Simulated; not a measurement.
# Cs4Si2P4, PBE: a self-consistent calculation at fixed positions

Program: an electronic-structure code (development build), plane waves with its own PAW datasets. The cell is strained, with displaced atoms. It was generated, and needn't be a real material.

## Input

Lengths are in Å, energies in eV and positions fractional. Keys for the starting density, mixing and convergence are left out.

```yaml
crystal:
  lattice:
    - [-0.187614, -0.05698, 6.185285]
    - [7.074914, -3.938993, 2.913072]
    - [7.238944, 3.894343, -3.340835]
  atoms:
    - { symbol: Cs, position: [0.327333, 0.00401, 0.703845] }
    - { symbol: Cs, position: [0.664268, 0.01478, 0.301955] }
    - { symbol: Cs, position: [0.146386, 0.694102, 0.003927] }
    - { symbol: Cs, position: [0.83255, 0.304482, 0.996596] }
    - { symbol: Si, position: [0.255629, 0.476428, 0.522576] }
    - { symbol: Si, position: [0.818498, 0.460979, 0.540121] }
    - { symbol: P, position: [0.31325, 0.741742, 0.442212] }
    - { symbol: P, position: [0.633747, 0.252011, 0.572618] }
    - { symbol: P, position: [0.150339, 0.400736, 0.724577] }
    - { symbol: P, position: [0.824064, 0.547733, 0.271112] }
kpoints:
  mp_grid: { grid: [4, 3, 3], shift: [0.5, 0.0, 0.5] }
magnetization:
  spin_polarized: false
scf:
  occupations: { method: fermi_dirac, width: 0.017 }
  lower_state_search: "off"
hamiltonian:
  pseudopotentials: { kind: paw }
  xc: pbe
basis:
  ecutwfc: 420
```

## Result

- Free energy: -26978.9647 eV per cell, -2697.8965 eV per atom (its zero depends on the PAW datasets)
- Energy extrapolated to zero smearing: -26978.9647 eV per cell
- Valence electrons: 64
- k-points at the start of the run: 18
- Spin: not polarised

Electrons near each atom are the smooth valence density's integral over a sphere (radii in Å: Cs 1.40, Si 1.40, P 1.39). The spheres may overlap, only waves up to 11 Å⁻¹ are summed, and the values aren't ionic charges.

| Atom | Electrons |
|---|---|
| Cs 1 | 6.71 |
| Cs 2 | 6.69 |
| Cs 3 | 6.69 |
| Cs 4 | 6.69 |
| Si 5 | 3.74 |
| Si 6 | 4.07 |
| P 7 | 4.36 |
| P 8 | 4.54 |
| P 9 | 5.25 |
| P 10 | 4.55 |

Long-wave Fourier components of the smooth valence density, as its integral over the cell times exp(-iG·r), in electrons:

| h k l | d, Å | Re | Im |
|---|---|---|---|
| 0 1 1 | 7.147 | 5.70 | 1.15 |
| 0 1 0 | 6.850 | -4.68 | -3.23 |
| 0 0 1 | 6.810 | -5.51 | 1.55 |
| 1 0 -1 | 5.798 | -3.08 | 1.12 |
| 1 1 0 | 5.549 | 1.17 | 0.31 |
| 1 1 -1 | 4.880 | -0.60 | 0.79 |
| 1 0 0 | 4.793 | 1.49 | -0.26 |
| 1 0 -2 | 4.114 | 7.24 | -0.68 |
| 1 -1 -1 | 4.079 | -5.27 | -1.30 |
| 0 2 1 | 4.075 | -14.1 | -2.05 |
| 0 1 2 | 4.050 | -14.0 | 2.63 |
| 1 2 0 | 3.951 | -4.06 | 2.74 |
| 1 1 1 | 3.890 | 7.23 | -1.63 |
| 0 1 -1 | 3.888 | -6.30 | 1.04 |

This state isn't known to be the ground state.
